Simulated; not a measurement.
# Ca2H2I2, BLYP: a self-consistent calculation at fixed positions

Program: an electronic-structure code (development build), plane waves with its own PAW datasets. The cell is strained, with displaced atoms. It was generated, and needn't be a real material.

## Input

Lengths are in Å, energies in eV and positions fractional. Keys for the starting density, mixing and convergence are left out.

```yaml
crystal:
  lattice:
    - [3.964233, 0.00031, -0.002298]
    - [0.00031, 3.967778, -0.001668]
    - [-0.005047, -0.003663, 8.707738]
  atoms:
    - { symbol: Ca, position: [0.006775, 0.495327, 0.15993] }
    - { symbol: Ca, position: [0.503626, 0.000983, 0.83785] }
    - { symbol: H, position: [0.99607, 0.998216, 0.998403] }
    - { symbol: H, position: [0.495849, 0.493762, 0.997629] }
    - { symbol: I, position: [0.999477, 0.484269, 0.672256] }
    - { symbol: I, position: [0.489649, 0.985816, 0.326371] }
kpoints:
  mp_grid: { grid: [5, 5, 2], shift: [0.0, 0.0, 0.5] }
magnetization:
  spin_polarized: false
scf:
  occupations: { method: gaussian, width: 0.2076 }
  lower_state_search: "off"
hamiltonian:
  pseudopotentials: { kind: paw }
  xc: blyp
basis:
  ecutwfc: 420
```

## Result

- Free energy: -18745.1174 eV per cell, -3124.1862 eV per atom (its zero depends on the PAW datasets)
- Energy extrapolated to zero smearing: -18745.1174 eV per cell
- Valence electrons: 56
- k-points at the start of the run: 25
- Spin: not polarised

Electrons near each atom are the smooth valence density's integral over a sphere (radii in Å: Ca 1.40, H 0.66, I 1.40). The spheres may overlap, only waves up to 11 Å⁻¹ are summed, and the values aren't ionic charges.

| Atom | Electrons |
|---|---|
| Ca 1 | 8.40 |
| Ca 2 | 8.40 |
| H 3 | 0.66 |
| H 4 | 0.66 |
| I 5 | 15.21 |
| I 6 | 15.21 |

Long-wave Fourier components of the smooth valence density, as its integral over the cell times exp(-iG·r), in electrons:

| h k l | d, Å | Re | Im |
|---|---|---|---|
| 0 0 1 | 8.708 | -3.11 | 0.03 |
| 0 0 2 | 4.354 | -19.1 | -0.17 |
| 0 1 0 | 3.968 | 0.02 | -0.39 |
| 1 0 0 | 3.964 | 0.02 | -0.91 |
| 0 1 -1 | 3.612 | -1.83 | 9.75 |
| 1 0 -1 | 3.610 | 1.05 | -9.64 |
| 0 1 1 | 3.610 | 1.85 | -9.92 |
| 1 0 1 | 3.606 | -1.10 | 10.1 |
| 0 1 -2 | 2.934 | 1.37 | -26.1 |
| 1 0 -2 | 2.933 | 0.04 | 26.7 |
| 0 1 2 | 2.931 | -1.94 | 26.3 |
| 1 0 2 | 2.929 | 0.50 | -25.9 |
| 0 0 3 | 2.903 | 10.2 | 0.08 |
| 1 1 0 | 2.805 | -27.9 | -2.13 |

This state isn't known to be the ground state.
